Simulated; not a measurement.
# NaO2Rh, PBEsol with spin-orbit coupling: a self-consistent calculation at fixed positions

Program: an electronic-structure code (development build), plane waves with its own PAW datasets. The cell is strained, with displaced atoms. It was generated, and needn't be a real material.

## Input

Lengths are in Å, energies in eV and positions fractional. Keys for the starting density, mixing and convergence are left out.

```yaml
crystal:
  lattice:
    - [3.097778, 0.03166, 0.003173]
    - [-1.521471, 2.646659, -0.008361]
    - [-0.012976, -1.788061, 5.165074]
  atoms:
    - { symbol: Na, position: [0.003911, 0.964822, 0.995444] }
    - { symbol: O, position: [0.250065, 0.492374, 0.713113] }
    - { symbol: O, position: [0.750127, 0.520076, 0.280746] }
    - { symbol: Rh, position: [0.516962, 0.019221, 0.51536], spin: 1, spin_axis: [-0.00237, -0.32713, 0.94497] }
kpoints:
  mp_grid: { grid: [7, 7, 4], shift: [0.0, 0.5, 0.0] }
magnetization:
  noncollinear: true
  spin_orbit: true
scf:
  occupations: { method: fermi_dirac }
hamiltonian:
  pseudopotentials: { kind: paw_fr }
  xc: pbesol
basis:
  ecutwfc: 420
```

## Result

- Free energy: -8937.4356 eV per cell, -2234.3589 eV per atom (its zero depends on the PAW datasets)
- Energy extrapolated to zero smearing: -8937.4351 eV per cell
- Valence electrons: 38
- k-points at the start of the run: 196
- Spin: spinor wavefunctions, with every site's spin moment under 0.01 μB

Electrons near each atom are the smooth valence density's integral over a sphere (radii in Å: Na 1.40, O 0.95, Rh 1.40). The spheres may overlap, only waves up to 11 Å⁻¹ are summed, and the values aren't ionic charges.

| Atom | Electrons |
|---|---|
| Na 1 | 8.64 |
| O 2 | 5.67 |
| O 3 | 5.60 |
| Rh 4 | 16.51 |

Long-wave Fourier components of the smooth valence density, as the integral over the cell of the density times exp(-iG·r), in electrons:

| h k l | d, Å | Re | Im |
|---|---|---|---|
| 0 0 1 | 5.160 | -8.56 | 1.52 |
| 1 0 0 | 2.661 | -3.18 | 0.86 |
| 0 1 -1 | 2.626 | -2.26 | 1.37 |
| 1 -1 0 | 2.614 | -2.61 | -1.65 |
| 0 0 2 | 2.580 | 8.01 | -1.70 |
| 1 0 -1 | 2.551 | 7.66 | -0.27 |
| 1 -1 1 | 2.514 | 7.30 | -2.53 |
| 0 1 0 | 2.513 | 7.23 | 0.56 |
| 1 0 1 | 2.214 | 19.9 | -1.43 |
| 0 1 -2 | 2.199 | 19.6 | 1.00 |
| 1 -1 -1 | 2.184 | 19.3 | -0.56 |
| 1 0 -2 | 2.036 | 0.94 | -1.13 |
| 1 -1 2 | 2.019 | 0.50 | 0.36 |
| 0 1 1 | 2.014 | 0.27 | 2.75 |

This state isn't known to be the ground state.
